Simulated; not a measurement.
# PdMn3N, a composed functional: a self-consistent calculation at fixed positions

Program: an electronic-structure code (development build), plane waves with its own PAW datasets. The cell is strained, with displaced atoms. It was generated, and needn't be a real material.

## Input

Lengths are in Å, energies in eV and positions fractional. Keys for the starting density, mixing and convergence are left out.

```yaml
crystal:
  lattice:
    - [3.808063, 0.005324, -0.042753]
    - [0.005324, 3.820801, 0.019325]
    - [-0.042753, 0.019325, 3.837004]
  atoms:
    - { symbol: Pd, position: [0.009867, 0.052156, 0.97379], spin: 1.0 }
    - { symbol: Mn, position: [0.003695, 0.529359, 0.472562], spin: 4.5 }
    - { symbol: Mn, position: [0.476936, 0.01297, 0.524925], spin: 4.5 }
    - { symbol: Mn, position: [0.464184, 0.535492, 0.042338], spin: 4.5 }
    - { symbol: "N", position: [0.507459, 0.459837, 0.517947], spin: 0.0 }
kpoints:
  mp_grid: { grid: [5, 5, 5], shift: [0, 0, 0] }
magnetization:
  spin_polarized: true
scf:
  occupations: { method: methfessel_paxton, width: 0.1486 }
hamiltonian:
  pseudopotentials: { kind: paw }
  xc:
    exchange: pbe
    correlation: pbe
    exx: { coeff: 0.177, omega: 0.253 }
basis:
  ecutwfc: 420
```

## Result

- Free energy: -19053.3120 eV per cell, -3810.6624 eV per atom (its zero depends on the PAW datasets)
- Energy extrapolated to zero smearing: -19053.3124 eV per cell
- Valence electrons: 68
- k-points at the start of the run: 63
- Spin: collinear
- Total spin moment of the cell: about 3.5 μB

Electrons near each atom are the smooth valence density's integral over a sphere (radii in Å: Pd 1.40, Mn 1.40, N 1.02). The spheres may overlap, only waves up to 11 Å⁻¹ are summed, and the values aren't ionic charges. The spin moments are the program's own, from other spheres that don't overlap.

| Atom | Electrons | Spin moment, μB |
|---|---|---|
| Pd 1 | 17.65 | 0.12 |
| Mn 2 | 15.12 | 3.12 |
| Mn 3 | 15.39 | 2.79 |
| Mn 4 | 15.13 | -3.06 |
| N 5 | 5.42 | -0.03 |

Long-wave Fourier components of the smooth valence density, as its integral over the cell times exp(-iG·r), in electrons:

| h k l | d, Å | Re | Im |
|---|---|---|---|
| 0 0 1 | 3.836 | -2.25 | -0.60 |
| 0 1 0 | 3.821 | -2.09 | -1.60 |
| 1 0 0 | 3.807 | -1.55 | -5.28 |
| 1 0 -1 | 2.733 | 4.78 | -2.05 |
| 0 1 1 | 2.721 | 5.36 | 5.52 |
| 1 1 0 | 2.701 | 3.41 | -1.99 |
| 0 1 -1 | 2.693 | 2.00 | -8.42 |
| 1 -1 0 | 2.693 | 2.95 | 2.30 |
| 1 0 1 | 2.673 | 4.02 | -0.56 |
| 1 -1 -1 | 2.228 | 28.3 | 9.80 |
| 1 1 -1 | 2.217 | 28.6 | -4.34 |
| 1 1 1 | 2.199 | 30.1 | -5.34 |
| 1 -1 1 | 2.181 | 29.2 | 9.17 |
| 0 0 2 | 1.918 | 28.2 | -1.64 |

This state isn't known to be the ground state.
